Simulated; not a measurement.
# Sc2Fe2O6, PBE: a self-consistent calculation at fixed positions

Program: an electronic-structure code (development build), plane waves with its own PAW datasets. The cell is strained, with displaced atoms. It was generated, and needn't be a real material.

## Input

Lengths are in Å, energies in eV and positions fractional. Keys for the starting density, mixing and convergence are left out.

```yaml
crystal:
  lattice:
    - [2.560113, 4.430957, 0.015391]
    - [-2.558033, 4.429755, 0.008465]
    - [0.005498, -2.941255, 4.552362]
  atoms:
    - { symbol: Sc, position: [0.209857, 0.210488, 0.628614] }
    - { symbol: Sc, position: [0.708999, 0.712032, 0.133014] }
    - { symbol: Fe, position: [0.008502, 0.001838, 0.99811] }
    - { symbol: Fe, position: [0.494349, 0.504804, 0.496173] }
    - { symbol: O, position: [0.124083, 0.395543, 0.31134] }
    - { symbol: O, position: [0.794452, 0.116674, 0.312619] }
    - { symbol: O, position: [0.396847, 0.79825, 0.313907] }
    - { symbol: O, position: [0.291679, 0.905852, 0.812149] }
    - { symbol: O, position: [0.897133, 0.624237, 0.817003] }
    - { symbol: O, position: [0.625326, 0.292009, 0.814641] }
kpoints:
  mp_grid: { grid: [4, 4, 4], shift: [0.5, 0.0, 0.5] }
magnetization:
  spin_polarized: false
scf:
  occupations: { method: fermi_dirac }
  lower_state_search: "off"
hamiltonian:
  pseudopotentials: { kind: paw }
  xc: pbe
basis:
  ecutwfc: 420
```

## Result

- Free energy: -16644.3320 eV per cell, -1664.4332 eV per atom (its zero depends on the PAW datasets)
- Energy extrapolated to zero smearing: -16644.1456 eV per cell
- Valence electrons: 90
- k-points at the start of the run: 32
- Spin: not polarised

Electrons near each atom are the smooth valence density's integral over a sphere (radii in Å: Sc 1.40, Fe 1.40, O 0.95). The spheres may overlap, only waves up to 11 Å⁻¹ are summed, and the values aren't ionic charges.

| Atom | Electrons |
|---|---|
| Sc 1 | 10.28 |
| Sc 2 | 10.28 |
| Fe 3 | 16.30 |
| Fe 4 | 16.21 |
| O 5 | 5.73 |
| O 6 | 5.72 |
| O 7 | 5.74 |
| O 8 | 5.74 |
| O 9 | 5.71 |
| O 10 | 5.72 |

Long-wave Fourier components of the smooth valence density, as the integral over the cell of the density times exp(-iG·r), in electrons:

| h k l | d, Å | Re | Im |
|---|---|---|---|
| 0 0 1 | 4.560 | 0.02 | -0.39 |
| 1 0 0 | 4.223 | 0.07 | -1.16 |
| 0 1 0 | 4.216 | 0.64 | 0.10 |
| 1 1 -1 | 4.208 | -0.17 | -0.84 |
| 1 1 0 | 3.728 | 14.1 | -10.8 |
| 0 1 -1 | 3.718 | 14.1 | 9.09 |
| 1 0 -1 | 3.711 | 14.6 | 9.47 |
| 1 0 1 | 2.715 | 24.4 | 9.82 |
| 0 1 1 | 2.708 | 24.4 | 9.18 |
| 1 1 -2 | 2.700 | 24.4 | -10.5 |
| 1 -1 0 | 2.559 | 20.3 | 0.20 |
| 2 1 -1 | 2.559 | 20.1 | -1.10 |
| 1 2 -1 | 2.558 | 19.6 | -1.39 |
| 1 1 1 | 2.334 | 0.07 | -0.55 |

This state isn't known to be the ground state. Spin polarisation was switched off, and a magnetic state may lie much lower.
